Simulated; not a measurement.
# Ge4Fe4Dy2, PBE: a self-consistent calculation at fixed positions

Program: an electronic-structure code (development build), plane waves with its own PAW datasets. The cell is strained, with displaced atoms. It was generated, and needn't be a real material.

## Input

Lengths are in Å, energies in eV and positions fractional. Keys for the starting density, mixing and convergence are left out.

```yaml
crystal:
  lattice:
    - [-2.172021, 2.120051, 5.447936]
    - [4.14862, 0.041332, -0.089658]
    - [0.082663, 7.756384, 0.305412]
  atoms:
    - { symbol: Ge, position: [0.77002, 0.382129, 0.299387] }
    - { symbol: Ge, position: [0.7569, 0.393647, 0.816041] }
    - { symbol: Ge, position: [0.240165, 0.619615, 0.193246] }
    - { symbol: Ge, position: [0.241339, 0.602676, 0.695308] }
    - { symbol: Fe, position: [0.495795, 0.253946, 0.622887] }
    - { symbol: Fe, position: [0.506608, 0.253216, 0.129786] }
    - { symbol: Fe, position: [0.499469, 0.75006, 0.875901] }
    - { symbol: Fe, position: [0.500625, 0.729944, 0.368397] }
    - { symbol: Dy, position: [0.013802, 0.003168, 0.991925] }
    - { symbol: Dy, position: [0.999616, 0.004199, 0.499519] }
kpoints:
  mp_grid: { grid: [4, 5, 3], shift: [0.5, 0.0, 0.0] }
magnetization:
  spin_polarized: false
scf:
  occupations: { method: fermi_dirac }
  lower_state_search: "off"
hamiltonian:
  pseudopotentials: { kind: paw }
  xc: pbe
basis:
  ecutwfc: 420
```

## Result

- Free energy: -56308.5336 eV per cell, -5630.8534 eV per atom (its zero depends on the PAW datasets)
- Energy extrapolated to zero smearing: -56307.5693 eV per cell
- Valence electrons: 160
- k-points at the start of the run: 30
- Spin: not polarised

Electrons near each atom are the smooth valence density's integral over a sphere (radii in Å: Ge 1.40, Fe 1.40, Dy 1.40). The spheres may overlap, only waves up to 11 Å⁻¹ are summed, and the values aren't ionic charges.

| Atom | Electrons |
|---|---|
| Ge 1 | 13.29 |
| Ge 2 | 13.28 |
| Ge 3 | 13.33 |
| Ge 4 | 13.29 |
| Fe 5 | 15.71 |
| Fe 6 | 15.80 |
| Fe 7 | 15.76 |
| Fe 8 | 15.73 |
| Dy 9 | 17.92 |
| Dy 10 | 17.89 |

Long-wave Fourier components of the smooth valence density, as its integral over the cell times exp(-iG·r), in electrons:

| h k l | d, Å | Re | Im |
|---|---|---|---|
| 0 0 1 | 7.095 | 1.45 | -0.50 |
| 1 0 1 | 5.439 | 0.95 | 0.82 |
| 1 0 0 | 5.311 | -20.1 | -1.27 |
| 1 -1 0 | 3.921 | 0.98 | -0.13 |
| 0 1 0 | 3.804 | -6.21 | -0.89 |
| 1 0 2 | 3.730 | 0.05 | 1.12 |
| 0 1 1 | 3.633 | 0.24 | 1.84 |
| 1 -1 1 | 3.613 | -2.57 | 0.43 |
| 1 0 -1 | 3.608 | -1.42 | -0.33 |
| 0 0 2 | 3.548 | -5.01 | 1.83 |
| 1 -1 -1 | 3.276 | -2.43 | -3.88 |
| 0 1 -1 | 3.128 | 0.32 | -0.03 |
| 2 0 1 | 2.903 | -1.02 | -3.67 |
| 2 -1 1 | 2.864 | 2.28 | -0.08 |

This state isn't known to be the ground state.
